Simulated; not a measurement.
# Hf4PtSi4, PBE: a self-consistent calculation at fixed positions

Program: an electronic-structure code (development build), plane waves with its own PAW datasets. The cell is a known structure type with other elements put in, then strained and with its atoms displaced. It was generated, and needn't be a real material.

## Input

Lengths are in Å, energies in eV and positions fractional. Keys for the starting density, mixing and convergence are left out.

```yaml
crystal:
  lattice:
    - [0.053184, 3.609145, 0.024704]
    - [4.794103, -1.735823, -0.069973]
    - [-1.766495, 1.724021, -8.106458]
  atoms:
    - { symbol: Hf, position: [0.112872, 0.843954, 0.616348] }
    - { symbol: Hf, position: [0.898171, 0.175011, 0.380875] }
    - { symbol: Hf, position: [0.725309, 0.332656, 0.84352] }
    - { symbol: Hf, position: [0.24223, 0.656873, 0.15944] }
    - { symbol: Pt, position: [0.005627, 0.000559, 0.003595] }
    - { symbol: Si, position: [0.378259, 0.378286, 0.614503] }
    - { symbol: Si, position: [0.638221, 0.638598, 0.38694] }
    - { symbol: Si, position: [0.477261, 0.784886, 0.84588] }
    - { symbol: Si, position: [0.540481, 0.217608, 0.149491] }
kpoints:
  mp_grid: { grid: [5, 4, 3], shift: [0.5, 0.5, 0.0] }
magnetization:
  spin_polarized: false
scf:
  occupations: { method: fermi_dirac }
  lower_state_search: "off"
hamiltonian:
  pseudopotentials: { kind: paw }
  xc: pbe
basis:
  ecutwfc: 420
```

## Result

- Free energy: -77958.6852 eV per cell, -8662.0761 eV per atom (its zero depends on the PAW datasets)
- Energy extrapolated to zero smearing: -77958.6251 eV per cell
- Valence electrons: 138
- k-points at the start of the run: 30
- Spin: not polarised

Electrons near each atom are the smooth valence density's integral over a sphere (radii in Å: Hf 1.40, Pt 1.40, Si 1.40). The spheres may overlap, only waves up to 11 Å⁻¹ are summed, and the values aren't ionic charges.

| Atom | Electrons |
|---|---|
| Hf 1 | 24.22 |
| Hf 2 | 24.22 |
| Hf 3 | 24.18 |
| Hf 4 | 24.18 |
| Pt 5 | 17.60 |
| Si 6 | 3.90 |
| Si 7 | 3.91 |
| Si 8 | 4.18 |
| Si 9 | 4.27 |

Long-wave Fourier components of the smooth valence density, as its integral over the cell times exp(-iG·r), in electrons:

| h k l | d, Å | Re | Im |
|---|---|---|---|
| 0 0 1 | 8.139 | 6.11 | -0.87 |
| 0 1 0 | 4.718 | 11.4 | -1.95 |
| 0 1 -1 | 4.499 | -15.3 | -2.25 |
| 0 0 2 | 4.069 | -0.09 | -0.29 |
| 0 1 1 | 3.763 | -6.90 | 1.77 |
| 0 1 -2 | 3.449 | -35.5 | 1.59 |
| 1 0 0 | 3.386 | 34.3 | -1.36 |
| 1 -1 1 | 3.312 | 36.5 | 0.49 |
| 1 0 1 | 3.271 | -24.1 | -3.60 |
| 1 -1 0 | 3.236 | -22.0 | -2.53 |
| 1 0 -1 | 2.999 | 2.48 | 4.64 |
| 1 -1 2 | 2.924 | 4.29 | -0.76 |
| 0 1 2 | 2.812 | 69.9 | -1.24 |
| 1 0 2 | 2.775 | -37.9 | -2.89 |

This state isn't known to be the ground state.
